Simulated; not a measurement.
# Ta2K2P2, BLYP: a self-consistent calculation at fixed positions

Program: an electronic-structure code (development build), plane waves with its own PAW datasets. The cell is a known structure type with other elements put in, at an estimated volume. It was generated, and needn't be a real material.

## Input

Lengths are in Å, energies in eV and positions fractional. Keys for the starting density, mixing and convergence are left out.

```yaml
crystal:
  lattice:
    - [4.345436, 0.0, 0.0]
    - [0.0, 4.345436, 0.0]
    - [0.0, 0.0, 7.79434]
  atoms:
    - { symbol: Ta, position: [0.0, 0.0, 0.0] }
    - { symbol: Ta, position: [0.5, 0.5, 0.0] }
    - { symbol: K, position: [0.5, 0.0, 0.644] }
    - { symbol: K, position: [0.0, 0.5, 0.356] }
    - { symbol: P, position: [0.5, 0.0, 0.188] }
    - { symbol: P, position: [0.0, 0.5, 0.812] }
kpoints:
  mp_grid: { grid: [4, 4, 3], shift: [0.5, 0.5, 0.0] }
magnetization:
  spin_polarized: false
scf:
  occupations: { method: cold, width: 0.0334 }
  lower_state_search: "off"
hamiltonian:
  pseudopotentials: { kind: paw }
  xc: blyp
basis:
  ecutwfc: 420
```

## Result

- Free energy: -24520.5203 eV per cell, -4086.7534 eV per atom (its zero depends on the PAW datasets)
- Energy extrapolated to zero smearing: -24520.5199 eV per cell
- Valence electrons: 54
- k-points at the start of the run: 6
- Spin: not polarised

Electrons near each atom are the smooth valence density's integral over a sphere (radii in Å: Ta 1.40, K 1.40, P 1.39). The spheres may overlap, only waves up to 11 Å⁻¹ are summed, and the values aren't ionic charges.

| Atom | Electrons |
|---|---|
| Ta 1 | 11.18 |
| Ta 2 | 11.18 |
| K 3 | 7.89 |
| K 4 | 7.89 |
| P 5 | 4.71 |
| P 6 | 4.71 |

Long-wave Fourier components of the smooth valence density, as its integral over the cell times exp(-iG·r), in electrons:

| h k l | d, Å | Re | Im |
|---|---|---|---|
| 0 0 1 | 7.794 | 16.7 | 0.00 |
| 0 0 2 | 3.897 | 9.76 | 0.00 |
| 0 1 1 | 3.795 | 0.00 | 4.38 |
| 0 1 -1 | 3.795 | 0.00 | -4.38 |
| 1 0 1 | 3.795 | 0.00 | -4.38 |
| 1 0 -1 | 3.795 | 0.00 | 4.38 |
| 1 1 0 | 3.073 | -0.87 | 0.00 |
| 1 -1 0 | 3.073 | -0.87 | 0.00 |
| 0 1 2 | 2.901 | 0.00 | -11.8 |
| 0 1 -2 | 2.901 | 0.00 | 11.8 |
| 1 0 2 | 2.901 | 0.00 | 11.8 |
| 1 0 -2 | 2.901 | 0.00 | -11.8 |
| 1 1 1 | 2.859 | 17.2 | 0.00 |
| 1 1 -1 | 2.859 | 17.2 | 0.00 |

This state isn't known to be the ground state.
